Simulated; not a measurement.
# Dy2Cs2Se6Zn2, r2SCAN: a self-consistent calculation at fixed positions

Program: an electronic-structure code (development build), plane waves with its own PAW datasets. The cell matches entry 4317672 of the Crystallography Open Database, at 1.030 times its volume per atom.

## Input

Lengths are in Å, energies in eV and positions fractional. Keys for the starting density, mixing and convergence are left out.

```yaml
crystal:
  lattice:
    - [2.08437284, 7.96092887, 0.0]
    - [2.08437284, -7.96092887, 0.0]
    - [0.0, 0.0, -11.01715405]
  atoms:
    - { symbol: Dy, position: [0.0, 0.0, 0.0] }
    - { symbol: Dy, position: [0.0, 0.0, 0.5] }
    - { symbol: Cs, position: [0.74096, 0.25904, 0.75] }
    - { symbol: Cs, position: [0.25904, 0.74096, 0.25] }
    - { symbol: Se, position: [0.38134, 0.61866, 0.94178] }
    - { symbol: Se, position: [0.61866, 0.38134, 0.44178] }
    - { symbol: Se, position: [0.61866, 0.38134, 0.05822] }
    - { symbol: Se, position: [0.38134, 0.61866, 0.55822] }
    - { symbol: Se, position: [0.05468, 0.94532, 0.75] }
    - { symbol: Se, position: [0.94532, 0.05468, 0.25] }
    - { symbol: Zn, position: [0.4601, 0.5399, 0.75] }
    - { symbol: Zn, position: [0.5399, 0.4601, 0.25] }
kpoints:
  mp_grid: { grid: [5, 5, 2], shift: [0.0, 0.0, 0.5] }
magnetization:
  spin_polarized: false
scf:
  occupations: { method: fermi_dirac }
  lower_state_search: standard
hamiltonian:
  pseudopotentials: { kind: paw }
  xc: r2scan
basis:
  ecutwfc: 500
```

## Result

- Free energy: -72138.1062 eV per cell, -6011.5088 eV per atom (its zero depends on the PAW datasets)
- Energy extrapolated to zero smearing: -72137.8499 eV per cell
- Valence electrons: 178
- k-points at the start of the run: 9
- Spin: not polarised

Electrons near each atom are the smooth valence density's integral over a sphere (radii in Å: Dy 1.40, Cs 1.40, Se 1.40, Zn 1.40). The spheres may overlap, only waves up to 11 Å⁻¹ are summed, and the values aren't ionic charges.

| Atom | Electrons |
|---|---|
| Dy 1 | 17.72 |
| Dy 2 | 17.72 |
| Cs 3 | 6.70 |
| Cs 4 | 6.70 |
| Se 5 | 15.11 |
| Se 6 | 15.11 |
| Se 7 | 15.11 |
| Se 8 | 15.11 |
| Se 9 | 15.16 |
| Se 10 | 15.16 |
| Zn 11 | 11.29 |
| Zn 12 | 11.29 |

Long-wave Fourier components of the smooth valence density, as its integral over the cell times exp(-iG·r), in electrons:

| h k l | d, Å | Re | Im |
|---|---|---|---|
| 1 -1 0 | 7.961 | 69.6 | 0.00 |
| 1 -1 1 | 6.453 | -11.3 | 0.00 |
| 1 -1 -1 | 6.453 | 11.3 | 0.00 |
| 0 0 2 | 5.509 | 14.2 | 0.00 |
| 1 -1 2 | 4.530 | 6.90 | 0.00 |
| 1 -1 -2 | 4.530 | 6.90 | 0.00 |
| 0 1 0 | 4.033 | -2.87 | 0.00 |
| 1 0 0 | 4.033 | -2.87 | 0.00 |
| 2 -2 0 | 3.981 | 3.44 | 0.00 |
| 0 1 1 | 3.787 | -16.5 | 0.00 |
| 0 1 -1 | 3.787 | 16.5 | 0.00 |
| 1 0 1 | 3.787 | 16.5 | 0.00 |
| 1 0 -1 | 3.787 | -16.5 | 0.00 |
| 2 -2 1 | 3.744 | 3.86 | 0.00 |

This state isn't known to be the ground state.
